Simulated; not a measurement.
# Pb4Tl8Zr4S15, PBE: a self-consistent calculation at fixed positions

Program: an electronic-structure code (development build), plane waves with its own PAW datasets. The cell is a crystal's, with a point defect. It was generated, and needn't be a real material.

## Input

Lengths are in Å, energies in eV and positions fractional. Keys for the starting density, mixing and convergence are left out.

```yaml
crystal:
  lattice:
    - [-0.021435, 7.995792, -0.030632]
    - [7.672659, -4.018062, -0.064239]
    - [4.510632, 0.036058, -13.428435]
  atoms:
    - { symbol: Pb, position: [0.6042, 0.007696, 0.375757] }
    - { symbol: Pb, position: [0.6419, 0.996775, 0.888015] }
    - { symbol: Pb, position: [0.3684, 0.987557, 0.13732] }
    - { symbol: Pb, position: [0.410997, 0.034038, 0.601467] }
    - { symbol: Tl, position: [0.640812, 0.502602, 0.387329] }
    - { symbol: Tl, position: [0.625265, 0.559681, 0.87412] }
    - { symbol: Tl, position: [0.14166, 0.519122, 0.358225] }
    - { symbol: Tl, position: [0.130128, 0.522826, 0.864809] }
    - { symbol: Tl, position: [0.338994, 0.491257, 0.119682] }
    - { symbol: Tl, position: [0.395626, 0.50108, 0.610309] }
    - { symbol: Tl, position: [0.818645, 0.458254, 0.135625] }
    - { symbol: Tl, position: [0.88566, 0.544933, 0.614245] }
    - { symbol: Zr, position: [0.119976, 0.983706, 0.387921] }
    - { symbol: Zr, position: [0.094051, 0.000825, 0.874363] }
    - { symbol: Zr, position: [0.883494, 0.019931, 0.105203] }
    - { symbol: Zr, position: [0.917157, 0.985989, 0.634613] }
    - { symbol: S, position: [0.187394, 0.174801, 0.4896] }
    - { symbol: S, position: [0.143609, 0.132216, 0.004735] }
    - { symbol: S, position: [0.984561, 0.794578, 0.241585] }
    - { symbol: S, position: [0.759134, 0.794574, 0.008044] }
    - { symbol: S, position: [0.766468, 0.748985, 0.495869] }
    - { symbol: S, position: [0.947427, 0.189453, 0.266326] }
    - { symbol: S, position: [0.940113, 0.175362, 0.730572] }
    - { symbol: S, position: [0.373225, 0.16971, 0.268735] }
    - { symbol: S, position: [0.417553, 0.226966, 0.749908] }
    - { symbol: S, position: [0.268153, 0.76029, 0.468372] }
    - { symbol: S, position: [0.220776, 0.770554, 0.974825] }
    - { symbol: S, position: [0.591663, 0.77307, 0.225557] }
    - { symbol: S, position: [0.507181, 0.765739, 0.752412] }
    - { symbol: S, position: [0.761307, 0.214008, 0.022277] }
    - { symbol: S, position: [0.785397, 0.231798, 0.516257] }
kpoints:
  mp_grid: { grid: [3, 3, 2], shift: [0.5, 0.0, 0.0] }
magnetization:
  spin_polarized: false
scf:
  occupations: { method: cold, width: 0.176 }
  lower_state_search: "off"
hamiltonian:
  pseudopotentials: { kind: paw }
  xc: pbe
basis:
  ecutwfc: 420
```

## Result

- Free energy: -169462.7000 eV per cell, -5466.5387 eV per atom (its zero depends on the PAW datasets)
- Energy extrapolated to zero smearing: -169462.7014 eV per cell
- Valence electrons: 298
- k-points at the start of the run: 10
- Spin: not polarised

Electrons near each atom are the smooth valence density's integral over a sphere (radii in Å: Pb 1.40, Tl 1.40, Zr 1.40, S 1.32). The spheres may overlap, only waves up to 11 Å⁻¹ are summed, and the values aren't ionic charges.

| Atom | Electrons |
|---|---|
| Pb 1 | 11.95 |
| Pb 2 | 11.94 |
| Pb 3 | 11.85 |
| Pb 4 | 11.88 |
| Tl 5 | 11.21 |
| Tl 6 | 11.23 |
| Tl 7 | 11.18 |
| Tl 8 | 11.19 |
| Tl 9 | 11.16 |
| Tl 10 | 11.23 |
| Tl 11 | 11.16 |
| Tl 12 | 11.23 |
| Zr 13 | 10.16 |
| Zr 14 | 9.88 |
| Zr 15 | 10.41 |
| Zr 16 | 9.87 |
| S 17 | 5.47 |
| S 18 | 5.71 |
| S 19 | 5.27 |
| S 20 | 5.41 |
| S 21 | 5.36 |
| S 22 | 5.27 |
| S 23 | 5.38 |
| S 24 | 5.50 |
| S 25 | 5.25 |
| S 26 | 5.34 |
| S 27 | 5.22 |
| S 28 | 5.28 |
| S 29 | 5.25 |
| S 30 | 5.40 |
| S 31 | 5.20 |

Long-wave Fourier components of the smooth valence density, as its integral over the cell times exp(-iG·r), in electrons:

| h k l | d, Å | Re | Im |
|---|---|---|---|
| 0 0 1 | 13.381 | -3.21 | -9.15 |
| 0 1 1 | 7.475 | 3.61 | 0.03 |
| 0 1 0 | 7.238 | 20.7 | 3.71 |
| 1 -1 0 | 7.021 | 7.38 | 5.60 |
| 1 0 0 | 6.977 | -0.28 | 4.06 |
| 0 0 2 | 6.690 | 11.7 | 1.09 |
| 1 0 1 | 6.652 | 2.46 | 2.18 |
| 1 -1 -1 | 6.649 | 8.50 | 5.46 |
| 0 1 2 | 5.990 | -6.68 | 5.31 |
| 1 -1 1 | 5.860 | -4.99 | 22.2 |
| 1 0 -1 | 5.807 | 6.41 | 6.52 |
| 0 1 -1 | 5.638 | 5.94 | 4.74 |
| 1 0 2 | 5.283 | 5.72 | 4.66 |
| 1 -1 -2 | 5.261 | 6.16 | -1.39 |

This state isn't known to be the ground state.
